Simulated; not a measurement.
# Cs4Te4Mn2, r2SCAN +U: a self-consistent calculation at fixed positions

Program: an electronic-structure code (development build), plane waves with its own PAW datasets. The cell is a slab in vacuum. It was generated, and needn't be a real material.

## Input

Lengths are in Å, energies in eV and positions fractional. Keys for the starting density, mixing and convergence are left out.

```yaml
crystal:
  lattice:
    - [8.115067, 0.0, 0.0]
    - [3.993909, 8.663259, 0.0]
    - [0.0, 0.0, 17.457713]
  atoms:
    - { symbol: Cs, position: [0.207983, 0.237329, 0.043518] }
    - { symbol: Cs, position: [0.966644, 0.399578, 0.326105] }
    - { symbol: Cs, position: [0.537887, 0.583029, 0.135631] }
    - { symbol: Cs, position: [0.6562, 0.053255, 0.252311] }
    - { symbol: Te, position: [0.449801, 0.453523, 0.345129] }
    - { symbol: Te, position: [0.730134, 0.186311, 0.036267] }
    - { symbol: Te, position: [0.200286, 0.980345, 0.228552] }
    - { symbol: Te, position: [0.990783, 0.650405, 0.154997] }
    - { symbol: Mn, position: [0.034891, 0.91671, 0.093189] }
    - { symbol: Mn, position: [0.133038, 0.723742, 0.280504] }
kpoints:
  mp_grid: { grid: [3, 2, 1], shift: [0.0, 0.0, 0.0] }
magnetization:
  spin_polarized: false
scf:
  occupations: { method: fermi_dirac }
  lower_state_search: "off"
hamiltonian:
  pseudopotentials: { kind: paw }
  xc: r2scan
  hubbard:
    projectors: all-electron-ortho-atomic
    sites: [{ species: Mn, l: d, u_eff: 4.7 }]
basis:
  ecutwfc: 500
```

## Result

- Free energy: -58526.5381 eV per cell, -5852.6538 eV per atom (its zero depends on the PAW datasets)
- Energy extrapolated to zero smearing: -58526.4375 eV per cell
- Valence electrons: 130
- k-points at the start of the run: 4
- Spin: not polarised

Electrons near each atom are the smooth valence density's integral over a sphere (radii in Å: Cs 1.40, Te 1.40, Mn 1.40). The spheres may overlap, only waves up to 11 Å⁻¹ are summed, and the values aren't ionic charges.

| Atom | Electrons |
|---|---|
| Cs 1 | 6.67 |
| Cs 2 | 6.67 |
| Cs 3 | 6.68 |
| Cs 4 | 6.68 |
| Te 5 | 14.03 |
| Te 6 | 14.05 |
| Te 7 | 14.09 |
| Te 8 | 14.12 |
| Mn 9 | 13.85 |
| Mn 10 | 13.90 |

Eigenvalues of the Hubbard occupation matrices (for one spin):

- Mn 9 3d: 0.01 0.05 0.84 0.99 0.99
- Mn 10 3d: 0.02 0.05 0.84 0.97 0.99

Long-wave Fourier components of the smooth valence density, as its integral over the cell times exp(-iG·r), in electrons:

| h k l | d, Å | Re | Im |
|---|---|---|---|
| 0 0 1 | 17.458 | 36.8 | -93.1 |
| 0 0 2 | 8.729 | -26.3 | -23.6 |
| 0 1 0 | 8.663 | 2.57 | 6.08 |
| 0 1 1 | 7.760 | 37.4 | -1.79 |
| 0 1 -1 | 7.760 | 3.35 | -5.02 |
| 1 0 0 | 7.370 | 24.0 | -14.0 |
| 1 1 0 | 7.328 | 35.6 | 23.2 |
| 1 0 1 | 6.790 | -0.16 | -9.67 |
| 1 0 -1 | 6.790 | 37.1 | 27.2 |
| 1 1 1 | 6.757 | 25.1 | -17.6 |
| 1 1 -1 | 6.757 | -5.78 | 28.1 |
| 0 1 2 | 6.149 | 17.5 | -48.8 |
| 0 1 -2 | 6.149 | -9.29 | -6.00 |
| 0 0 3 | 5.819 | 15.5 | -4.84 |

A later search on this cell and these settings reached a state 4.5 meV per atom lower, so the state above isn't the ground state.
